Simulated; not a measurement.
# BiRb2NaF6, PBE: a self-consistent calculation at fixed positions

Program: an electronic-structure code (development build), plane waves with its own PAW datasets. The cell is strained, with displaced atoms. It was generated, and needn't be a real material.

## Input

Lengths are in Å, energies in eV and positions fractional. Keys for the starting density, mixing and convergence are left out.

```yaml
crystal:
  lattice:
    - [-0.00493, 4.582599, 4.578956]
    - [4.568832, -0.002441, 4.576467]
    - [4.568379, 4.579657, -0.001988]
  atoms:
    - { symbol: Bi, position: [0.991585, 0.992558, 0.01739] }
    - { symbol: Rb, position: [0.258923, 0.249746, 0.241105] }
    - { symbol: Rb, position: [0.751516, 0.75059, 0.731528] }
    - { symbol: Na, position: [0.516095, 0.492049, 0.498721] }
    - { symbol: F, position: [0.769744, 0.236915, 0.238348] }
    - { symbol: F, position: [0.226767, 0.773838, 0.234508] }
    - { symbol: F, position: [0.246586, 0.775292, 0.740307] }
    - { symbol: F, position: [0.758439, 0.248418, 0.764924] }
    - { symbol: F, position: [0.235426, 0.228256, 0.767894] }
    - { symbol: F, position: [0.752052, 0.76993, 0.226428] }
kpoints:
  mp_grid: { grid: [4, 4, 4], shift: [0.5, 0.5, 0.5] }
magnetization:
  spin_polarized: false
scf:
  occupations: { method: fermi_dirac }
  lower_state_search: "off"
hamiltonian:
  pseudopotentials: { kind: paw }
  xc: pbe
basis:
  ecutwfc: 420
```

## Result

- Free energy: -25276.9464 eV per cell, -2527.6946 eV per atom (its zero depends on the PAW datasets)
- Energy extrapolated to zero smearing: -25276.9464 eV per cell
- Valence electrons: 84
- k-points at the start of the run: 32
- Spin: not polarised

Electrons near each atom are the smooth valence density's integral over a sphere (radii in Å: Bi 1.40, Rb 1.40, Na 1.40, F 0.96). The spheres may overlap, only waves up to 11 Å⁻¹ are summed, and the values aren't ionic charges.

| Atom | Electrons |
|---|---|
| Bi 1 | 12.92 |
| Rb 2 | 7.44 |
| Rb 3 | 7.44 |
| Na 4 | 8.28 |
| F 5 | 6.72 |
| F 6 | 6.73 |
| F 7 | 6.69 |
| F 8 | 6.70 |
| F 9 | 6.70 |
| F 10 | 6.72 |

Long-wave Fourier components of the smooth valence density, as its integral over the cell times exp(-iG·r), in electrons:

| h k l | d, Å | Re | Im |
|---|---|---|---|
| 1 0 0 | 5.290 | 6.37 | 1.42 |
| 0 1 0 | 5.286 | 8.11 | 0.00 |
| 0 0 1 | 5.285 | 6.28 | -1.20 |
| 1 1 1 | 5.282 | 7.30 | 0.33 |
| 1 0 1 | 4.582 | 19.2 | -1.62 |
| 1 1 0 | 4.579 | 19.1 | -0.94 |
| 0 1 1 | 4.571 | 19.1 | -2.21 |
| 2 1 1 | 3.239 | 13.2 | -2.74 |
| 0 1 -1 | 3.239 | 13.2 | 0.54 |
| 1 -1 0 | 3.238 | 13.3 | -2.06 |
| 1 0 -1 | 3.236 | 13.0 | 1.16 |
| 1 1 2 | 3.234 | 12.9 | 0.67 |
| 1 2 1 | 3.233 | 13.2 | -0.30 |
| 2 0 1 | 2.764 | -0.39 | 0.86 |

This state isn't known to be the ground state.
